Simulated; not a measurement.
# Ti2N2Br2, B3LYP: a self-consistent calculation at fixed positions

Program: an electronic-structure code (development build), plane waves with its own PAW datasets. The cell is strained, with displaced atoms. It was generated, and needn't be a real material.

## Input

Lengths are in Å, energies in eV and positions fractional. Keys for the starting density, mixing and convergence are left out.

```yaml
crystal:
  lattice:
    - [3.83943, 0.003051, 0.000542]
    - [0.002602, 3.27033, 0.002707]
    - [0.00115, 0.006736, 8.153935]
  atoms:
    - { symbol: Ti, position: [0.978513, 0.512222, 0.078385], spin: 1.0 }
    - { symbol: Ti, position: [0.513567, 0.983096, 0.916966], spin: 1.0 }
    - { symbol: "N", position: [0.98549, 0.989686, 0.936762] }
    - { symbol: "N", position: [0.496375, 0.489353, 0.029401] }
    - { symbol: Br, position: [0.985776, 0.997177, 0.316941] }
    - { symbol: Br, position: [0.526179, 0.527204, 0.663122] }
kpoints:
  mp_grid: { grid: [3, 3, 1], shift: [0, 0, 0] }
magnetization:
  spin_polarized: true
scf:
  occupations: { method: gaussian, width: 0.0209 }
hamiltonian:
  pseudopotentials: { kind: paw }
  xc: b3lyp
basis:
  ecutwfc: 420
```

## Result

The hybrid ran on the mesh above. Its free energy and density were then corrected to a 5×6×3 mesh, by adding the change that a BLYP run showed between the two meshes.

- Free energy: -11377.0274 eV per cell, -1896.1712 eV per atom (its zero depends on the PAW datasets)
- Valence electrons: 48
- k-points at the start of the run: 5
- Spin: collinear, with every site's spin moment under 0.01 μB

Electrons near each atom are the smooth valence density's integral over a sphere (radii in Å: Ti 1.40, N 1.02, Br 1.40). The spheres may overlap, only waves up to 11 Å⁻¹ are summed, and the values aren't ionic charges.

| Atom | Electrons |
|---|---|
| Ti 1 | 11.79 |
| Ti 2 | 12.24 |
| N 3 | 5.17 |
| N 4 | 5.26 |
| Br 5 | 6.17 |
| Br 6 | 6.15 |

Long-wave Fourier components of the smooth valence density, as the integral over the cell of the density times exp(-iG·r), in electrons:

| h k l | d, Å | Re | Im |
|---|---|---|---|
| 0 0 1 | 8.154 | 22.4 | 0.95 |
| 0 0 2 | 4.077 | 11.1 | 1.06 |
| 1 0 0 | 3.839 | -0.06 | 3.21 |
| 1 0 1 | 3.474 | -0.01 | -10.4 |
| 1 0 -1 | 3.473 | 0.41 | 13.2 |
| 0 1 0 | 3.270 | 0.02 | 2.06 |
| 0 1 1 | 3.037 | -0.66 | 4.66 |
| 0 1 -1 | 3.034 | 0.63 | -2.91 |
| 1 0 2 | 2.796 | -0.81 | -3.39 |
| 1 0 -2 | 2.795 | -1.20 | 4.63 |
| 0 0 3 | 2.718 | 9.33 | 2.25 |
| 0 1 2 | 2.553 | -1.58 | 17.5 |
| 0 1 -2 | 2.549 | -1.32 | -16.6 |
| 1 1 0 | 2.492 | -2.70 | -0.17 |

This state isn't known to be the ground state. A hybrid can settle in a wrong state on a partly filled d or f shell, so these values are doubtful.
